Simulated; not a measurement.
# In8Ni2La2, PBE: a self-consistent calculation at fixed positions

Program: an electronic-structure code (development build), plane waves with its own PAW datasets. The cell is strained, with displaced atoms. It was generated, and needn't be a real material.

## Input

Lengths are in Å, energies in eV and positions fractional. Keys for the starting density, mixing and convergence are left out.

```yaml
crystal:
  lattice:
    - [4.549078, -0.011972, -0.08427]
    - [2.297104, -8.737774, -0.008069]
    - [0.135768, 0.02912, -7.03521]
  atoms:
    - { symbol: In, position: [0.544279, 0.001606, 0.988718] }
    - { symbol: In, position: [0.473267, 0.012082, 0.485057] }
    - { symbol: Ni, position: [0.791544, 0.462125, 0.751429] }
    - { symbol: Ni, position: [0.195315, 0.545982, 0.259876] }
    - { symbol: In, position: [0.324245, 0.38201, 0.958754] }
    - { symbol: In, position: [0.675698, 0.631132, 0.454549] }
    - { symbol: In, position: [0.70289, 0.617301, 0.046448] }
    - { symbol: In, position: [0.301587, 0.376216, 0.539735] }
    - { symbol: La, position: [0.105575, 0.761015, 0.768667] }
    - { symbol: La, position: [0.840751, 0.239799, 0.244358] }
    - { symbol: In, position: [0.918435, 0.155681, 0.756264] }
    - { symbol: In, position: [0.09308, 0.833359, 0.251525] }
kpoints:
  mp_grid: { grid: [4, 2, 3], shift: [0.5, 0.5, 0.0] }
magnetization:
  spin_polarized: false
scf:
  occupations: { method: cold, width: 0.0143 }
  lower_state_search: "off"
hamiltonian:
  pseudopotentials: { kind: paw }
  xc: pbe
basis:
  ecutwfc: 420
```

## Result

- Free energy: -68966.5180 eV per cell, -5747.2098 eV per atom (its zero depends on the PAW datasets)
- Energy extrapolated to zero smearing: -68966.5181 eV per cell
- Valence electrons: 162
- k-points at the start of the run: 12
- Spin: not polarised

Electrons near each atom are the smooth valence density's integral over a sphere (radii in Å: In 1.40, Ni 1.38, La 1.40). The spheres may overlap, only waves up to 11 Å⁻¹ are summed, and the values aren't ionic charges.

| Atom | Electrons |
|---|---|
| In 1 | 11.44 |
| In 2 | 11.42 |
| Ni 3 | 17.66 |
| Ni 4 | 17.74 |
| In 5 | 11.58 |
| In 6 | 11.58 |
| In 7 | 11.63 |
| In 8 | 11.60 |
| La 9 | 8.20 |
| La 10 | 8.21 |
| In 11 | 11.49 |
| In 12 | 11.51 |

Long-wave Fourier components of the smooth valence density, as its integral over the cell times exp(-iG·r), in electrons:

| h k l | d, Å | Re | Im |
|---|---|---|---|
| 0 1 0 | 8.732 | -30.0 | 0.60 |
| 0 0 1 | 7.031 | 0.77 | -1.06 |
| 0 1 -1 | 5.498 | -19.0 | -0.36 |
| 0 1 1 | 5.455 | 19.6 | 0.81 |
| 1 1 0 | 4.406 | -7.37 | 3.77 |
| 1 0 0 | 4.394 | 0.78 | 2.42 |
| 0 2 0 | 4.366 | 26.3 | -3.54 |
| 1 1 1 | 3.793 | 24.2 | 3.25 |
| 1 0 1 | 3.793 | -20.4 | 6.92 |
| 0 2 -1 | 3.723 | 10.7 | -0.54 |
| 0 2 1 | 3.695 | -9.40 | 3.30 |
| 1 1 -1 | 3.677 | -20.2 | 3.36 |
| 1 0 -1 | 3.663 | 22.4 | 5.06 |
| 1 2 0 | 3.593 | 4.08 | 0.70 |

This state isn't known to be the ground state.
